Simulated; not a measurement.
# BaHo2NiO5, a composed functional: a self-consistent calculation at fixed positions

Program: an electronic-structure code (development build), plane waves with its own PAW datasets. The cell is a known structure type with other elements put in, at an estimated volume. It was generated, and needn't be a real material.

## Input

Lengths are in Å, energies in eV and positions fractional. Keys for the starting density, mixing and convergence are left out.

```yaml
crystal:
  lattice:
    - [0.0, 5.710069, 0.0]
    - [3.708009, 0.0, 0.0]
    - [1.854005, 2.855035, -5.614243]
  atoms:
    - { symbol: Ba, position: [0.0, 0.0, 0.0] }
    - { symbol: Ho, position: [0.7027, 0.2027, 0.5946] }
    - { symbol: Ho, position: [0.2973, 0.7973, 0.4054] }
    - { symbol: Ni, position: [0.5, 0.5, 0.0] }
    - { symbol: O, position: [0.112, 0.354, 0.292] }
    - { symbol: O, position: [0.596, 0.354, 0.292] }
    - { symbol: O, position: [0.888, 0.646, 0.708] }
    - { symbol: O, position: [0.404, 0.646, 0.708] }
    - { symbol: O, position: [0.5, 0.0, 0.0] }
kpoints:
  mp_grid: { grid: [4, 5, 3], shift: [0.0, 0.0, 0.0] }
magnetization:
  spin_polarized: false
scf:
  occupations: { method: tetrahedron }
  lower_state_search: "off"
hamiltonian:
  pseudopotentials: { kind: paw }
  xc:
    exchange: { pbe: { weight: 1.0, kappa: 1.064, mu: 0.2537 } }
    correlation: pbesol
basis:
  ecutwfc: 420
```

## Result

- Free energy: -37490.4652 eV per cell, -4165.6072 eV per atom (its zero depends on the PAW datasets)
- Valence electrons: 100
- k-points at the start of the run: 31
- Spin: not polarised

Electrons near each atom are the smooth valence density's integral over a sphere (radii in Å: Ba 1.40, Ho 1.40, Ni 1.38, O 0.95). The spheres may overlap, only waves up to 11 Å⁻¹ are summed, and the values aren't ionic charges.

| Atom | Electrons |
|---|---|
| Ba 1 | 7.41 |
| Ho 2 | 19.14 |
| Ho 3 | 19.14 |
| Ni 4 | 18.23 |
| O 5 | 5.67 |
| O 6 | 5.67 |
| O 7 | 5.67 |
| O 8 | 5.67 |
| O 9 | 5.81 |

Long-wave Fourier components of the smooth valence density, as its integral over the cell times exp(-iG·r), in electrons:

| h k l | d, Å | Re | Im |
|---|---|---|---|
| 0 0 1 | 5.614 | -6.72 | 0.00 |
| 1 0 0 | 5.090 | -25.9 | 0.00 |
| 1 0 1 | 5.090 | -25.9 | 0.00 |
| 0 1 0 | 3.521 | -8.35 | 0.00 |
| 0 1 1 | 3.521 | -8.36 | 0.00 |
| 1 0 2 | 3.130 | 7.99 | 0.00 |
| 1 0 -1 | 3.130 | 7.99 | 0.00 |
| 1 1 1 | 3.110 | -14.3 | 0.00 |
| 1 -1 0 | 3.110 | -14.3 | 0.00 |
| 2 0 1 | 2.855 | 29.3 | 0.00 |
| 0 0 2 | 2.807 | 15.1 | 0.00 |
| 1 1 0 | 2.720 | 32.3 | 0.00 |
| 1 1 2 | 2.720 | 32.3 | 0.00 |
| 1 -1 1 | 2.720 | 32.3 | 0.00 |

This state isn't known to be the ground state.
